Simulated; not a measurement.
# C8Sc6Rh2, LDA: a self-consistent calculation at fixed positions

Program: an electronic-structure code (development build), plane waves with its own PAW datasets. The cell is a known structure type with other elements put in, then strained and with its atoms displaced. It was generated, and needn't be a real material.

## Input

Lengths are in Å, energies in eV and positions fractional. Keys for the starting density, mixing and convergence are left out.

```yaml
crystal:
  lattice:
    - [5.383828, 0.088794, -0.221219]
    - [2.59476, -6.273004, -0.094802]
    - [1.703775, 0.038476, -5.328047]
  atoms:
    - { symbol: C, position: [0.29011, 0.261986, 0.918318] }
    - { symbol: C, position: [0.452042, 0.259422, 0.077048] }
    - { symbol: C, position: [0.712371, 0.735737, 0.076342] }
    - { symbol: C, position: [0.549874, 0.741535, 0.926974] }
    - { symbol: Sc, position: [0.307455, 0.379669, 0.497691] }
    - { symbol: Sc, position: [0.682694, 0.624416, 0.500736] }
    - { symbol: Sc, position: [0.759783, 0.997295, 0.755311] }
    - { symbol: Sc, position: [0.243744, 0.000883, 0.244793] }
    - { symbol: C, position: [0.047793, 0.743344, 0.423202] }
    - { symbol: C, position: [0.207654, 0.744212, 0.584119] }
    - { symbol: C, position: [0.94486, 0.259494, 0.578254] }
    - { symbol: C, position: [0.793966, 0.258532, 0.420969] }
    - { symbol: Rh, position: [0.269156, 0.995842, 0.733362] }
    - { symbol: Rh, position: [0.733757, 0.003562, 0.26685] }
    - { symbol: Sc, position: [0.188821, 0.626735, 0.002603] }
    - { symbol: Sc, position: [0.809108, 0.378378, 0.005285] }
kpoints:
  mp_grid: { grid: [4, 3, 4], shift: [0.0, 0.5, 0.5] }
magnetization:
  spin_polarized: false
scf:
  occupations: { method: fermi_dirac }
  lower_state_search: "off"
hamiltonian:
  pseudopotentials: { kind: paw }
  xc: lda
basis:
  ecutwfc: 420
```

## Result

- Free energy: -27044.0768 eV per cell, -1690.2548 eV per atom (its zero depends on the PAW datasets)
- Energy extrapolated to zero smearing: -27043.9811 eV per cell
- Valence electrons: 132
- k-points at the start of the run: 24
- Spin: not polarised

Electrons near each atom are the smooth valence density's integral over a sphere (radii in Å: C 1.06, Sc 1.40, Rh 1.40). The spheres may overlap, only waves up to 11 Å⁻¹ are summed, and the values aren't ionic charges.

| Atom | Electrons |
|---|---|
| C 1 | 4.09 |
| C 2 | 4.11 |
| C 3 | 4.18 |
| C 4 | 4.19 |
| Sc 5 | 9.95 |
| Sc 6 | 9.97 |
| Sc 7 | 10.12 |
| Sc 8 | 10.11 |
| C 9 | 4.10 |
| C 10 | 4.13 |
| C 11 | 4.17 |
| C 12 | 4.19 |
| Rh 13 | 16.59 |
| Rh 14 | 16.58 |
| Sc 15 | 9.97 |
| Sc 16 | 9.97 |

Long-wave Fourier components of the smooth valence density, as its integral over the cell times exp(-iG·r), in electrons:

| h k l | d, Å | Re | Im |
|---|---|---|---|
| 0 1 0 | 6.315 | 20.6 | 0.57 |
| 0 0 1 | 5.254 | -2.34 | -0.38 |
| 1 0 0 | 4.744 | -2.31 | 0.03 |
| 1 1 0 | 4.650 | -1.17 | -0.19 |
| 1 0 1 | 4.274 | 13.7 | 0.01 |
| 1 1 1 | 4.198 | 13.5 | -0.13 |
| 0 1 -1 | 4.045 | -1.32 | -0.22 |
| 0 1 1 | 4.032 | -3.33 | 0.49 |
| 1 -1 0 | 3.283 | -2.26 | 0.12 |
| 1 2 0 | 3.191 | -0.99 | 0.36 |
| 0 2 0 | 3.158 | 16.4 | 0.35 |
| 1 -1 1 | 3.118 | -6.93 | -0.65 |
| 1 0 -1 | 3.063 | -11.7 | 0.25 |
| 1 1 -1 | 3.040 | -11.2 | 0.19 |

This state isn't known to be the ground state.
